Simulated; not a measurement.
# LiMo6Se8, LDA: a self-consistent calculation at fixed positions

Program: an electronic-structure code (development build), plane waves with its own PAW datasets. The cell is a known structure type with other elements put in, at an estimated volume. It was generated, and needn't be a real material.

## Input

Lengths are in Å, energies in eV and positions fractional. Keys for the starting density, mixing and convergence are left out.

```yaml
crystal:
  lattice:
    - [4.700604, 2.713892, 3.903014]
    - [-4.700604, 2.713892, 3.903014]
    - [0.0, -5.427794, 3.903014]
  atoms:
    - { symbol: Li, position: [0.0, 0.0, 0.0] }
    - { symbol: Mo, position: [0.42039, 0.22306, 0.56021] }
    - { symbol: Mo, position: [0.56021, 0.42039, 0.22306] }
    - { symbol: Mo, position: [0.22306, 0.56021, 0.42039] }
    - { symbol: Mo, position: [0.57961, 0.77694, 0.43979] }
    - { symbol: Mo, position: [0.43979, 0.57961, 0.77694] }
    - { symbol: Mo, position: [0.77694, 0.43979, 0.57961] }
    - { symbol: Se, position: [0.1274, 0.3688, 0.7536] }
    - { symbol: Se, position: [0.7536, 0.1274, 0.3688] }
    - { symbol: Se, position: [0.3688, 0.7536, 0.1274] }
    - { symbol: Se, position: [0.8726, 0.6312, 0.2464] }
    - { symbol: Se, position: [0.2464, 0.8726, 0.6312] }
    - { symbol: Se, position: [0.6312, 0.2464, 0.8726] }
    - { symbol: Se, position: [0.2377, 0.2377, 0.2377] }
    - { symbol: Se, position: [0.7623, 0.7623, 0.7623] }
kpoints:
  mp_grid: { grid: [3, 3, 3], shift: [0.5, 0.5, 0.5] }
magnetization:
  spin_polarized: false
scf:
  occupations: { method: fermi_dirac, width: 0.013 }
  lower_state_search: "off"
hamiltonian:
  pseudopotentials: { kind: paw }
  xc: lda
basis:
  ecutwfc: 420
```

## Result

- Free energy: -72333.9299 eV per cell, -4822.2620 eV per atom (its zero depends on the PAW datasets)
- Energy extrapolated to zero smearing: -72333.9249 eV per cell
- Valence electrons: 215
- k-points at the start of the run: 6
- Spin: not polarised

Electrons near each atom are the smooth valence density's integral over a sphere (radii in Å: Li 1.40, Mo 1.40, Se 1.40). The spheres may overlap, only waves up to 11 Å⁻¹ are summed, and the values aren't ionic charges.

| Atom | Electrons |
|---|---|
| Li 1 | 2.38 |
| Mo 2 | 12.89 |
| Mo 3 | 12.89 |
| Mo 4 | 12.89 |
| Mo 5 | 12.89 |
| Mo 6 | 12.89 |
| Mo 7 | 12.89 |
| Se 8 | 15.20 |
| Se 9 | 15.20 |
| Se 10 | 15.20 |
| Se 11 | 15.20 |
| Se 12 | 15.20 |
| Se 13 | 15.20 |
| Se 14 | 15.25 |
| Se 15 | 15.25 |

Long-wave Fourier components of the smooth valence density, as its integral over the cell times exp(-iG·r), in electrons:

| h k l | d, Å | Re | Im |
|---|---|---|---|
| 0 0 1 | 6.685 | -34.2 | 0.00 |
| 1 0 0 | 6.685 | -34.2 | 0.00 |
| 0 1 0 | 6.685 | -34.2 | 0.00 |
| 1 0 1 | 4.753 | 0.31 | 0.00 |
| 0 1 1 | 4.753 | 0.31 | 0.00 |
| 1 1 0 | 4.753 | 0.31 | 0.00 |
| 1 0 -1 | 4.701 | 1.26 | 0.00 |
| 0 1 -1 | 4.701 | 1.26 | 0.00 |
| 1 -1 0 | 4.701 | 1.26 | 0.00 |
| 1 1 1 | 3.903 | 12.6 | 0.00 |
| 1 -1 1 | 3.845 | 7.58 | 0.00 |
| 1 -1 -1 | 3.845 | 7.58 | 0.00 |
| 1 1 -1 | 3.845 | 7.58 | 0.00 |
| 0 0 2 | 3.342 | -41.2 | 0.00 |

This state isn't known to be the ground state.
